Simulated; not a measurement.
# Au2Cs2Cl6, a composed functional: a self-consistent calculation at fixed positions

Program: an electronic-structure code (development build), plane waves with its own PAW datasets. The cell is strained, with displaced atoms. It was generated, and needn't be a real material.

## Input

Lengths are in Å, energies in eV and positions fractional. Keys for the starting density, mixing and convergence are left out.

```yaml
crystal:
  lattice:
    - [5.3e-05, 7.416802, -0.001778]
    - [7.414981, 5.3e-05, 0.001892]
    - [3.706144, 3.709718, -5.379454]
  atoms:
    - { symbol: Au, position: [0.995112, 0.991553, 0.007039] }
    - { symbol: Au, position: [0.506251, 0.520487, 0.987157] }
    - { symbol: Cs, position: [0.741978, 0.238446, 0.517619] }
    - { symbol: Cs, position: [0.253031, 0.73641, 0.503654] }
    - { symbol: Cl, position: [0.313141, 0.272598, 0.425372] }
    - { symbol: Cl, position: [0.728547, 0.724083, 0.552065] }
    - { symbol: Cl, position: [0.241984, 0.218163, 0.005122] }
    - { symbol: Cl, position: [0.224838, 0.779688, 0.996532] }
    - { symbol: Cl, position: [0.758631, 0.753975, 0.022407] }
    - { symbol: Cl, position: [0.764122, 0.22913, 0.007709] }
kpoints:
  mp_grid: { grid: [3, 3, 4], shift: [0.5, 0.5, 0.5] }
magnetization:
  spin_polarized: false
scf:
  occupations: { method: fermi_dirac }
  lower_state_search: "off"
hamiltonian:
  pseudopotentials: { kind: paw }
  xc:
    exchange: { pbe: { weight: 1.0, kappa: 0.806, mu: 0.1815 } }
    correlation: pbesol
basis:
  ecutwfc: 420
```

## Result

- Free energy: -43951.8998 eV per cell, -4395.1900 eV per atom (its zero depends on the PAW datasets)
- Energy extrapolated to zero smearing: -43951.8962 eV per cell
- Valence electrons: 98
- k-points at the start of the run: 18
- Spin: not polarised

Electrons near each atom are the smooth valence density's integral over a sphere (radii in Å: Au 1.40, Cs 1.40, Cl 1.28). The spheres may overlap, only waves up to 11 Å⁻¹ are summed, and the values aren't ionic charges.

| Atom | Electrons |
|---|---|
| Au 1 | 17.81 |
| Au 2 | 17.75 |
| Cs 3 | 6.68 |
| Cs 4 | 6.67 |
| Cl 5 | 6.21 |
| Cl 6 | 6.23 |
| Cl 7 | 6.16 |
| Cl 8 | 6.23 |
| Cl 9 | 6.19 |
| Cl 10 | 6.17 |

Long-wave Fourier components of the smooth valence density, as the integral over the cell of the density times exp(-iG·r), in electrons:

| h k l | d, Å | Re | Im |
|---|---|---|---|
| 1 0 1 | 6.108 | 1.42 | -0.87 |
| 0 1 0 | 6.107 | 1.39 | 3.00 |
| 1 0 0 | 6.105 | -1.53 | 1.62 |
| 0 1 1 | 6.104 | 1.19 | 0.62 |
| 0 0 1 | 5.380 | 32.0 | -0.47 |
| 1 1 1 | 5.244 | 31.2 | -1.72 |
| 1 -1 0 | 5.244 | 31.2 | -1.42 |
| 1 -1 1 | 3.756 | 27.2 | -1.07 |
| 1 1 0 | 3.755 | 27.5 | -0.04 |
| 1 1 2 | 3.755 | 27.8 | -0.07 |
| 1 -1 -1 | 3.754 | 28.4 | 1.42 |
| 2 0 1 | 3.708 | 26.9 | -1.39 |
| 0 2 1 | 3.708 | 27.1 | -0.15 |
| 1 0 2 | 3.229 | 6.96 | -2.45 |

This state isn't known to be the ground state.
